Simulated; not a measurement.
# Sb2Na2H2, PBE: a self-consistent calculation at fixed positions

Program: an electronic-structure code (development build), plane waves with its own PAW datasets. The cell is a known structure type with other elements put in, at an estimated volume. It was generated, and needn't be a real material.

## Input

Lengths are in Å, energies in eV and positions fractional. Keys for the starting density, mixing and convergence are left out.

```yaml
crystal:
  lattice:
    - [4.092457, 0.0, 0.0]
    - [0.0, 4.085306, 0.0]
    - [1.639307, 0.0, 6.802714]
  atoms:
    - { symbol: Sb, position: [0.937, 0.25, 0.227] }
    - { symbol: Sb, position: [0.063, 0.75, 0.773] }
    - { symbol: Na, position: [0.491, 0.25, 0.829] }
    - { symbol: Na, position: [0.509, 0.75, 0.171] }
    - { symbol: H, position: [0.668, 0.25, 0.386] }
    - { symbol: H, position: [0.332, 0.75, 0.614] }
kpoints:
  mp_grid: { grid: [5, 5, 3], shift: [0.0, 0.5, 0.5] }
magnetization:
  spin_polarized: false
scf:
  occupations: { method: fermi_dirac, width: 0.0548 }
  lower_state_search: "off"
hamiltonian:
  pseudopotentials: { kind: paw }
  xc: pbe
basis:
  ecutwfc: 420
```

## Result

- Free energy: -15968.8549 eV per cell, -2661.4758 eV per atom (its zero depends on the PAW datasets)
- Energy extrapolated to zero smearing: -15968.8374 eV per cell
- Valence electrons: 50
- k-points at the start of the run: 24
- Spin: not polarised

Electrons near each atom are the smooth valence density's integral over a sphere (radii in Å: Sb 1.40, Na 1.40, H 0.66). The spheres may overlap, only waves up to 11 Å⁻¹ are summed, and the values aren't ionic charges.

| Atom | Electrons |
|---|---|
| Sb 1 | 13.52 |
| Sb 2 | 13.52 |
| Na 3 | 8.44 |
| Na 4 | 8.44 |
| H 5 | 0.90 |
| H 6 | 0.90 |

Long-wave Fourier components of the smooth valence density, as its integral over the cell times exp(-iG·r), in electrons:

| h k l | d, Å | Re | Im |
|---|---|---|---|
| 0 0 1 | 6.803 | 10.4 | 0.00 |
| 1 0 0 | 3.979 | 4.70 | 0.00 |
| 1 0 1 | 3.850 | 6.27 | 0.00 |
| 0 1 1 | 3.502 | -8.43 | 0.00 |
| 0 1 -1 | 3.502 | 8.43 | 0.00 |
| 0 0 2 | 3.401 | -26.2 | 0.00 |
| 1 0 -1 | 3.130 | -11.8 | 0.00 |
| 1 0 2 | 2.949 | -6.94 | 0.00 |
| 1 1 0 | 2.850 | 6.98 | 0.00 |
| 1 -1 0 | 2.850 | -6.98 | 0.00 |
| 1 1 1 | 2.802 | -26.3 | 0.00 |
| 1 -1 1 | 2.802 | 26.3 | 0.00 |
| 0 1 2 | 2.614 | 7.18 | 0.00 |
| 0 1 -2 | 2.614 | -7.18 | 0.00 |

This state isn't known to be the ground state.
